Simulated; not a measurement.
# Cu2Te4Ga2, HSE06: a self-consistent calculation at fixed positions

Program: an electronic-structure code (development build), plane waves with its own PAW datasets. The cell is strained, with displaced atoms. It was generated, and needn't be a real material.

## Input

Lengths are in Å, energies in eV and positions fractional. Keys for the starting density, mixing and convergence are left out.

```yaml
crystal:
  lattice:
    - [0.05547, 5.983545, -0.103883]
    - [5.855474, 0.05547, 0.028042]
    - [2.927613, 3.122715, -6.051155]
  atoms:
    - { symbol: Cu, position: [0.979455, 0.999622, 0.013142] }
    - { symbol: Cu, position: [0.733807, 0.229319, 0.50881] }
    - { symbol: Te, position: [0.336733, 0.385505, 0.760194] }
    - { symbol: Te, position: [0.643756, 0.149322, 0.213007] }
    - { symbol: Te, position: [0.869834, 0.867771, 0.766111] }
    - { symbol: Te, position: [0.129885, 0.671049, 0.238484] }
    - { symbol: Ga, position: [0.493485, 0.498291, 0.018842] }
    - { symbol: Ga, position: [0.233462, 0.760516, 0.501576] }
kpoints:
  mp_grid: { grid: [2, 2, 2], shift: [0, 0, 0] }
magnetization:
  spin_polarized: false
scf:
  occupations: { method: fermi_dirac }
hamiltonian:
  pseudopotentials: { kind: paw }
  xc: hse06
basis:
  ecutwfc: 420
```

## Result

The hybrid ran on the mesh above. Its free energy and density were then corrected to a 4×4×3 mesh, by adding the change that a PBE run showed between the two meshes.

- Free energy: -48754.8591 eV per cell, -6094.3574 eV per atom (its zero depends on the PAW datasets)
- Valence electrons: 128
- k-points at the start of the run: 8
- Spin: not polarised

Electrons near each atom are the smooth valence density's integral over a sphere (radii in Å: Cu 1.40, Te 1.40, Ga 1.40). The spheres may overlap, only waves up to 11 Å⁻¹ are summed, and the values aren't ionic charges.

| Atom | Electrons |
|---|---|
| Cu 1 | 18.94 |
| Cu 2 | 18.39 |
| Te 3 | 14.24 |
| Te 4 | 14.35 |
| Te 5 | 14.34 |
| Te 6 | 14.28 |
| Ga 7 | 12.21 |
| Ga 8 | 12.19 |

Long-wave Fourier components of the smooth valence density, as the integral over the cell of the density times exp(-iG·r), in electrons:

| h k l | d, Å | Re | Im |
|---|---|---|---|
| 0 0 1 | 6.010 | 6.27 | -1.39 |
| 1 0 1 | 5.430 | 7.28 | -1.41 |
| 0 1 0 | 5.284 | 9.52 | -4.05 |
| 1 0 0 | 5.282 | 8.36 | 6.91 |
| 0 1 1 | 5.243 | 5.76 | 2.34 |
| 1 1 1 | 4.224 | -0.13 | -7.47 |
| 1 -1 0 | 4.144 | -0.18 | 1.06 |
| 1 1 2 | 3.484 | 49.7 | -42.2 |
| 1 -1 1 | 3.462 | 42.6 | 40.9 |
| 1 1 0 | 3.428 | 53.1 | 47.2 |
| 1 0 2 | 3.383 | 6.22 | 11.3 |
| 1 -1 -1 | 3.363 | 53.8 | -33.4 |
| 0 1 -1 | 3.322 | 3.58 | 6.53 |
| 0 1 2 | 3.291 | 4.17 | -9.99 |

This state isn't known to be the ground state.
